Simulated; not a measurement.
# CaHgO2, r2SCAN50: a self-consistent calculation at fixed positions

Program: an electronic-structure code (development build), plane waves with its own PAW datasets. The cell is a known structure type with other elements put in, at an estimated volume. It was generated, and needn't be a real material.

## Input

Lengths are in Å, energies in eV and positions fractional. Keys for the starting density, mixing and convergence are left out.

```yaml
crystal:
  lattice:
    - [4.250313, 0.0, 0.0]
    - [0.0, 4.250313, 0.0]
    - [0.0, 0.0, 3.664282]
  atoms:
    - { symbol: Ca, position: [0.5, 0.5, 0.5] }
    - { symbol: Hg, position: [0.0, 0.0, 0.0] }
    - { symbol: O, position: [0.5, 0.0, 0.0] }
    - { symbol: O, position: [0.0, 0.5, 0.0] }
kpoints:
  mp_grid: { grid: [3, 3, 4], shift: [0, 0, 0] }
magnetization:
  spin_polarized: false
scf:
  occupations: { method: gaussian, width: 0.0217 }
hamiltonian:
  pseudopotentials: { kind: paw }
  xc: r2scan50
basis:
  ecutwfc: 500
```

## Result

The hybrid ran on the mesh above. Its free energy and density were then corrected to a 4×4×5 mesh, by adding the change that an r2SCAN run showed between the two meshes.

- Free energy: -16778.7592 eV per cell, -4194.6898 eV per atom (its zero depends on the PAW datasets)
- Valence electrons: 42
- k-points at the start of the run: 9
- Spin: not polarised

Electrons near each atom are the smooth valence density's integral over a sphere (radii in Å: Ca 1.40, Hg 1.40, O 0.95). The spheres may overlap, only waves up to 11 Å⁻¹ are summed, and the values aren't ionic charges.

| Atom | Electrons |
|---|---|
| Ca 1 | 8.19 |
| Hg 2 | 18.81 |
| O 3 | 5.68 |
| O 4 | 5.68 |

Long-wave Fourier components of the smooth valence density, as the integral over the cell of the density times exp(-iG·r), in electrons:

| h k l | d, Å | Re | Im |
|---|---|---|---|
| 0 1 0 | 4.250 | 8.46 | 0.00 |
| 1 0 0 | 4.250 | 8.46 | 0.00 |
| 0 0 1 | 3.664 | 18.2 | 0.00 |
| 1 1 0 | 3.005 | 8.88 | 0.00 |
| 1 -1 0 | 3.005 | 8.88 | 0.00 |
| 0 1 1 | 2.775 | 16.9 | 0.00 |
| 0 1 -1 | 2.775 | 16.9 | 0.00 |
| 1 0 1 | 2.775 | 16.9 | 0.00 |
| 1 0 -1 | 2.775 | 16.9 | 0.00 |
| 1 1 1 | 2.324 | -1.93 | 0.00 |
| 1 1 -1 | 2.324 | -1.93 | 0.00 |
| 1 -1 1 | 2.324 | -1.93 | 0.00 |
| 1 -1 -1 | 2.324 | -1.93 | 0.00 |
| 0 2 0 | 2.125 | 19.1 | 0.00 |

This state isn't known to be the ground state.
